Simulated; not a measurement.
# Mg4Pd4, PBE: a self-consistent calculation at fixed positions

Program: an electronic-structure code (development build), plane waves with its own PAW datasets. The cell is disordered. It was generated, and needn't be a real material.

## Input

Lengths are in Å, energies in eV and positions fractional. Keys for the starting density, mixing and convergence are left out.

```yaml
crystal:
  lattice:
    - [5.509255, -0.161487, 0.114977]
    - [0.019738, 4.692338, 0.225538]
    - [0.120332, -0.040168, 5.071687]
  atoms:
    - { symbol: Mg, position: [0.295016, 0.123614, 0.95309] }
    - { symbol: Mg, position: [0.845445, 0.038534, 0.123058] }
    - { symbol: Mg, position: [0.265547, 0.214944, 0.449171] }
    - { symbol: Mg, position: [0.93417, 0.5949, 0.41714] }
    - { symbol: Pd, position: [0.847707, 0.546683, 0.919402] }
    - { symbol: Pd, position: [0.293086, 0.633276, 0.756959] }
    - { symbol: Pd, position: [0.672137, 0.063624, 0.63677] }
    - { symbol: Pd, position: [0.478086, 0.71952, 0.287504] }
kpoints:
  mp_grid: { grid: [3, 4, 4], shift: [0.0, 0.5, 0.0] }
magnetization:
  spin_polarized: false
scf:
  occupations: { method: cold, width: 0.0239 }
  lower_state_search: "off"
hamiltonian:
  pseudopotentials: { kind: paw }
  xc: pbe
basis:
  ecutwfc: 420
```

## Result

- Free energy: -35587.8992 eV per cell, -4448.4874 eV per atom (its zero depends on the PAW datasets)
- Energy extrapolated to zero smearing: -35587.8991 eV per cell
- Valence electrons: 112
- k-points at the start of the run: 24
- Spin: not polarised

Electrons near each atom are the smooth valence density's integral over a sphere (radii in Å: Mg 1.40, Pd 1.40). The spheres may overlap, only waves up to 11 Å⁻¹ are summed, and the values aren't ionic charges.

| Atom | Electrons |
|---|---|
| Mg 1 | 9.30 |
| Mg 2 | 9.35 |
| Mg 3 | 9.28 |
| Mg 4 | 9.24 |
| Pd 5 | 17.39 |
| Pd 6 | 17.45 |
| Pd 7 | 17.33 |
| Pd 8 | 17.40 |

Long-wave Fourier components of the smooth valence density, as its integral over the cell times exp(-iG·r), in electrons:

| h k l | d, Å | Re | Im |
|---|---|---|---|
| 1 0 0 | 5.505 | -8.46 | 3.08 |
| 0 0 1 | 5.064 | -0.74 | 9.02 |
| 0 1 0 | 4.692 | -4.41 | 12.9 |
| 1 0 1 | 3.815 | 12.3 | 5.29 |
| 1 0 -1 | 3.645 | 6.78 | 2.48 |
| 1 -1 0 | 3.618 | -11.4 | 11.7 |
| 1 1 0 | 3.526 | -11.6 | 0.29 |
| 0 1 1 | 3.515 | 0.66 | -3.27 |
| 0 1 -1 | 3.373 | -8.77 | 5.11 |
| 1 1 1 | 2.979 | -13.7 | -9.56 |
| 1 -1 -1 | 2.946 | 0.07 | 5.80 |
| 1 -1 1 | 2.941 | 8.10 | -26.6 |
| 1 1 -1 | 2.815 | 18.6 | -12.4 |
| 2 0 0 | 2.753 | -18.8 | 26.1 |

This state isn't known to be the ground state.
